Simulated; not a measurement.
# Ni2Ce2Si2, PBE: a self-consistent calculation at fixed positions

Program: an electronic-structure code (development build), plane waves with its own PAW datasets. The cell is a known structure type with other elements put in, then strained and with its atoms displaced. It was generated, and needn't be a real material.

## Input

Lengths are in Å, energies in eV and positions fractional. Keys for the starting density, mixing and convergence are left out.

```yaml
crystal:
  lattice:
    - [4.208796, -0.061524, 0.006333]
    - [-0.061524, 4.139004, -0.035676]
    - [0.010403, -0.058602, 6.90488]
  atoms:
    - { symbol: Ni, position: [0.721476, 0.248726, 0.97987] }
    - { symbol: Ni, position: [0.240714, 0.774943, 0.011165] }
    - { symbol: Ce, position: [0.267952, 0.274141, 0.681399] }
    - { symbol: Ce, position: [0.776709, 0.744927, 0.321151] }
    - { symbol: Si, position: [0.271218, 0.259106, 0.172612] }
    - { symbol: Si, position: [0.738057, 0.734555, 0.827301] }
kpoints:
  mp_grid: { grid: [4, 4, 3], shift: [0.5, 0.5, 0.0] }
magnetization:
  spin_polarized: false
scf:
  occupations: { method: fermi_dirac }
  lower_state_search: "off"
hamiltonian:
  pseudopotentials: { kind: paw }
  xc: pbe
basis:
  ecutwfc: 420
```

## Result

- Free energy: -26106.0437 eV per cell, -4351.0073 eV per atom (its zero depends on the PAW datasets)
- Energy extrapolated to zero smearing: -26105.7885 eV per cell
- Valence electrons: 68
- k-points at the start of the run: 24
- Spin: not polarised

Electrons near each atom are the smooth valence density's integral over a sphere (radii in Å: Ni 1.38, Ce 1.40, Si 1.40). The spheres may overlap, only waves up to 11 Å⁻¹ are summed, and the values aren't ionic charges.

| Atom | Electrons |
|---|---|
| Ni 1 | 17.91 |
| Ni 2 | 17.87 |
| Ce 3 | 9.35 |
| Ce 4 | 9.34 |
| Si 5 | 3.50 |
| Si 6 | 3.54 |

Long-wave Fourier components of the smooth valence density, as its integral over the cell times exp(-iG·r), in electrons:

| h k l | d, Å | Re | Im |
|---|---|---|---|
| 0 0 1 | 6.904 | 28.5 | 1.02 |
| 1 0 0 | 4.207 | -1.95 | -0.27 |
| 0 1 0 | 4.137 | 0.89 | -0.12 |
| 1 0 1 | 3.597 | 2.77 | -2.20 |
| 1 0 -1 | 3.589 | -6.88 | 1.48 |
| 0 1 -1 | 3.576 | -7.83 | 0.65 |
| 0 1 1 | 3.522 | 13.2 | -1.06 |
| 0 0 2 | 3.452 | 19.1 | 1.72 |
| 1 -1 0 | 2.994 | -15.6 | -6.10 |
| 1 1 0 | 2.908 | 16.3 | 2.89 |
| 1 -1 1 | 2.761 | -28.8 | -5.44 |
| 1 -1 -1 | 2.733 | -27.1 | -4.16 |
| 1 1 -1 | 2.689 | 28.3 | -0.23 |
| 0 1 -2 | 2.673 | 4.26 | 0.15 |

This state isn't known to be the ground state.
